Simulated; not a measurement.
# Sm4S8Cu4, PBE: a self-consistent calculation at fixed positions

Program: an electronic-structure code (development build), plane waves with its own PAW datasets. The cell is a known structure type with other elements put in, then strained and with its atoms displaced. It was generated, and needn't be a real material. It carries a charge of -1 e.

## Input

Lengths are in Å, energies in eV and positions fractional. Keys for the starting density, mixing and convergence are left out.

```yaml
crystal:
  lattice:
    - [6.512278, 0.142549, -0.108727]
    - [0.156882, 7.142138, -0.289545]
    - [-1.12507, -0.294615, 7.175807]
  atoms:
    - { symbol: Sm, position: [0.823219, 0.026203, 0.213892] }
    - { symbol: Sm, position: [0.21278, 0.556767, 0.305693] }
    - { symbol: Sm, position: [0.177437, 0.986867, 0.861191] }
    - { symbol: Sm, position: [0.828624, 0.457864, 0.731895] }
    - { symbol: S, position: [0.400646, 0.656347, 0.702126] }
    - { symbol: S, position: [0.583385, 0.122803, 0.813053] }
    - { symbol: S, position: [0.580818, 0.372191, 0.32831] }
    - { symbol: S, position: [0.431191, 0.875381, 0.212198] }
    - { symbol: Cu, position: [0.379644, 0.152527, 0.458591] }
    - { symbol: Cu, position: [0.592601, 0.602674, 0.08758] }
    - { symbol: Cu, position: [0.606557, 0.818911, 0.523016] }
    - { symbol: Cu, position: [0.403862, 0.346439, 0.961522] }
    - { symbol: S, position: [0.092118, 0.225898, 0.511422] }
    - { symbol: S, position: [0.91391, 0.723639, 0.992952] }
    - { symbol: S, position: [0.920377, 0.747109, 0.479717] }
    - { symbol: S, position: [0.049523, 0.253544, 0.006353] }
kpoints:
  mp_grid: { grid: [3, 3, 3], shift: [0.5, 0.5, 0.0] }
magnetization:
  spin_polarized: false
scf:
  occupations: { method: cold, width: 0.0393 }
  lower_state_search: "off"
hamiltonian:
  pseudopotentials: { kind: paw }
  xc: pbe
total_charge: -1
basis:
  ecutwfc: 420
```

## Result

- Free energy: -66683.6223 eV per cell, -4167.7264 eV per atom (its zero depends on the PAW datasets)
- Energy extrapolated to zero smearing: -66683.6276 eV per cell
- Valence electrons: 189
- k-points at the start of the run: 14
- Spin: not polarised

Electrons near each atom are the smooth valence density's integral over a sphere (radii in Å: Sm 1.40, S 1.32, Cu 1.40). The spheres may overlap, only waves up to 11 Å⁻¹ are summed, and the values aren't ionic charges.

| Atom | Electrons |
|---|---|
| Sm 1 | 13.71 |
| Sm 2 | 13.72 |
| Sm 3 | 13.88 |
| Sm 4 | 13.71 |
| S 5 | 5.27 |
| S 6 | 5.32 |
| S 7 | 5.38 |
| S 8 | 5.43 |
| Cu 9 | 18.76 |
| Cu 10 | 18.51 |
| Cu 11 | 18.64 |
| Cu 12 | 18.58 |
| S 13 | 5.59 |
| S 14 | 5.48 |
| S 15 | 5.47 |
| S 16 | 5.63 |

Long-wave Fourier components of the smooth valence density, as the integral over the cell of the density times exp(-iG·r), in electrons:

| h k l | d, Å | Re | Im |
|---|---|---|---|
| 0 0 1 | 7.139 | 2.62 | -9.36 |
| 0 1 0 | 7.121 | -4.99 | -1.63 |
| 1 0 0 | 6.415 | -34.4 | -2.17 |
| 0 1 -1 | 5.249 | -26.3 | -8.01 |
| 1 0 -1 | 5.232 | 2.76 | -8.32 |
| 0 1 1 | 4.857 | -11.5 | -7.49 |
| 1 1 0 | 4.840 | -16.7 | -4.74 |
| 1 -1 0 | 4.695 | 32.5 | -3.52 |
| 1 0 1 | 4.415 | 3.90 | 6.25 |
| 1 1 -1 | 4.391 | 12.3 | 6.20 |
| 1 -1 -1 | 4.061 | -0.71 | -2.37 |
| 1 -1 1 | 3.798 | 47.5 | -17.2 |
| 1 1 1 | 3.708 | 55.6 | -5.30 |
| 0 0 2 | 3.570 | 24.6 | 8.67 |

This state isn't known to be the ground state. Spin polarisation was switched off, and a magnetic state may lie much lower.
